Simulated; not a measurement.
# IrCs2F6, PBE: a self-consistent calculation at fixed positions

Program: an electronic-structure code (development build), plane waves with its own PAW datasets. The cell is strained, with displaced atoms. It was generated, and needn't be a real material.

## Input

Lengths are in Å, energies in eV and positions fractional. Keys for the starting density, mixing and convergence are left out.

```yaml
crystal:
  lattice:
    - [6.019265, -0.087523, 0.025797]
    - [-3.08543, 5.243554, -0.06669]
    - [0.020698, -0.049837, 5.000602]
  atoms:
    - { symbol: Ir, position: [0.997507, 0.00268, 0.500026] }
    - { symbol: Cs, position: [0.671527, 0.338326, 0.201338] }
    - { symbol: Cs, position: [0.333599, 0.669019, 0.796091] }
    - { symbol: F, position: [0.150204, 0.300506, 0.292502] }
    - { symbol: F, position: [0.68972, 0.847236, 0.28547] }
    - { symbol: F, position: [0.155804, 0.856407, 0.282906] }
    - { symbol: F, position: [0.298195, 0.145579, 0.713425] }
    - { symbol: F, position: [0.839113, 0.693105, 0.707062] }
    - { symbol: F, position: [0.853566, 0.144833, 0.712353] }
kpoints:
  mp_grid: { grid: [4, 4, 4], shift: [0.0, 0.5, 0.0] }
magnetization:
  spin_polarized: false
scf:
  occupations: { method: fermi_dirac, width: 0.1089 }
  lower_state_search: "off"
hamiltonian:
  pseudopotentials: { kind: paw }
  xc: pbe
basis:
  ecutwfc: 420
```

## Result

- Free energy: -28129.6102 eV per cell, -3125.5122 eV per atom (its zero depends on the PAW datasets)
- Energy extrapolated to zero smearing: -28129.4683 eV per cell
- Valence electrons: 77
- k-points at the start of the run: 32
- Spin: not polarised

Electrons near each atom are the smooth valence density's integral over a sphere (radii in Å: Ir 1.40, Cs 1.40, F 0.96). The spheres may overlap, only waves up to 11 Å⁻¹ are summed, and the values aren't ionic charges.

| Atom | Electrons |
|---|---|
| Ir 1 | 17.09 |
| Cs 2 | 6.71 |
| Cs 3 | 6.72 |
| F 4 | 6.76 |
| F 5 | 6.74 |
| F 6 | 6.74 |
| F 7 | 6.76 |
| F 8 | 6.73 |
| F 9 | 6.79 |

Long-wave Fourier components of the smooth valence density, as its integral over the cell times exp(-iG·r), in electrons:

| h k l | d, Å | Re | Im |
|---|---|---|---|
| 1 -1 0 | 5.274 | 19.1 | 0.69 |
| 0 1 0 | 5.197 | 19.0 | 0.01 |
| 1 0 0 | 5.143 | 18.3 | 0.16 |
| 0 0 1 | 5.000 | -19.2 | -0.05 |
| 1 -1 1 | 3.660 | -14.5 | -0.10 |
| 0 1 -1 | 3.640 | -15.5 | 0.24 |
| 1 -1 -1 | 3.598 | -16.0 | -1.13 |
| 1 0 -1 | 3.591 | -13.6 | -0.43 |
| 1 0 1 | 3.579 | -15.9 | 0.03 |
| 0 1 1 | 3.567 | -13.5 | 0.35 |
| 1 -2 0 | 3.041 | 6.22 | 0.88 |
| 2 -1 0 | 3.009 | 5.77 | 0.93 |
| 1 1 0 | 2.966 | 5.39 | -1.80 |
| 2 -2 0 | 2.637 | -8.79 | 0.77 |

This state isn't known to be the ground state.
